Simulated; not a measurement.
# Ru4Si4Ce2, BLYP: a self-consistent calculation at fixed positions

Program: an electronic-structure code (development build), plane waves with its own PAW datasets. The cell is a slab in vacuum. It was generated, and needn't be a real material.

## Input

Lengths are in Å, energies in eV and positions fractional. Keys for the starting density, mixing and convergence are left out.

```yaml
crystal:
  lattice:
    - [4.323446, 0.0, 0.0]
    - [0.230797, 4.138315, 0.0]
    - [0.0, 0.0, 21.066861]
  atoms:
    - { symbol: Ru, position: [0.200227, 0.611197, 0.032532], spin: 2.0 }
    - { symbol: Ru, position: [0.618486, 0.252354, 0.264633], spin: -2.0 }
    - { symbol: Ru, position: [0.70118, 0.150268, 0.034662], spin: 2.0 }
    - { symbol: Ru, position: [0.095084, 0.769663, 0.253289], spin: -2.0 }
    - { symbol: Si, position: [0.158545, 0.279237, 0.201261], spin: 0.0 }
    - { symbol: Si, position: [0.589069, 0.786402, 0.435937], spin: 0.0 }
    - { symbol: Si, position: [0.175482, 0.23831, 0.088287], spin: 0.0 }
    - { symbol: Si, position: [0.645514, 0.725559, 0.308642], spin: 0.0 }
    - { symbol: Ce, position: [0.678458, 0.735065, 0.130198], spin: 1.0 }
    - { symbol: Ce, position: [0.134711, 0.301021, 0.368203], spin: -1.0 }
kpoints:
  mp_grid: { grid: [4, 4, 1], shift: [0.0, 0.0, 0.0] }
magnetization:
  spin_polarized: true
scf:
  occupations: { method: fermi_dirac }
hamiltonian:
  pseudopotentials: { kind: paw }
  xc: blyp
basis:
  ecutwfc: 420
```

## Result

- Free energy: -39317.5344 eV per cell, -3931.7534 eV per atom (its zero depends on the PAW datasets)
- Energy extrapolated to zero smearing: -39317.3260 eV per cell
- Valence electrons: 104
- k-points at the start of the run: 10
- Spin: collinear
- Total spin moment of the cell: about -0.4 μB

Electrons near each atom are the smooth valence density's integral over a sphere (radii in Å: Ru 1.40, Si 1.40, Ce 1.40). The spheres may overlap, only waves up to 11 Å⁻¹ are summed, and the values aren't ionic charges. The spin moments are the program's own, from other spheres that don't overlap.

| Atom | Electrons | Spin moment, μB |
|---|---|---|
| Ru 1 | 15.37 | 0.00 |
| Ru 2 | 15.52 | 0.01 |
| Ru 3 | 15.14 | 0.00 |
| Ru 4 | 15.48 | 0.01 |
| Si 5 | 3.90 | 0.00 |
| Si 6 | 2.92 | -0.02 |
| Si 7 | 4.68 | 0.00 |
| Si 8 | 4.15 | 0.00 |
| Ce 9 | 9.47 | -0.02 |
| Ce 10 | 9.32 | -0.36 |

Long-wave Fourier components of the smooth valence density, as its integral over the cell times exp(-iG·r), in electrons:

| h k l | d, Å | Re | Im |
|---|---|---|---|
| 0 0 1 | 21.067 | 28.7 | -66.3 |
| 0 0 2 | 10.533 | -5.60 | -9.45 |
| 0 0 3 | 7.022 | 27.2 | -3.76 |
| 0 0 4 | 5.267 | 26.4 | -26.3 |
| 1 0 0 | 4.317 | 1.83 | 1.75 |
| 1 0 1 | 4.229 | 0.37 | 1.55 |
| 1 0 -1 | 4.229 | -2.90 | 5.57 |
| 0 0 5 | 4.213 | 3.72 | -35.2 |
| 0 1 0 | 4.138 | -3.91 | -1.78 |
| 0 1 1 | 4.061 | -2.15 | 4.63 |
| 0 1 -1 | 4.061 | -0.83 | 1.53 |
| 1 0 2 | 3.994 | 3.72 | 1.56 |
| 1 0 -2 | 3.994 | -7.84 | -3.85 |
| 0 1 2 | 3.852 | 5.66 | -1.65 |

This state isn't known to be the ground state. An open f shell has many self-consistent states, and a run often ends in a higher one.
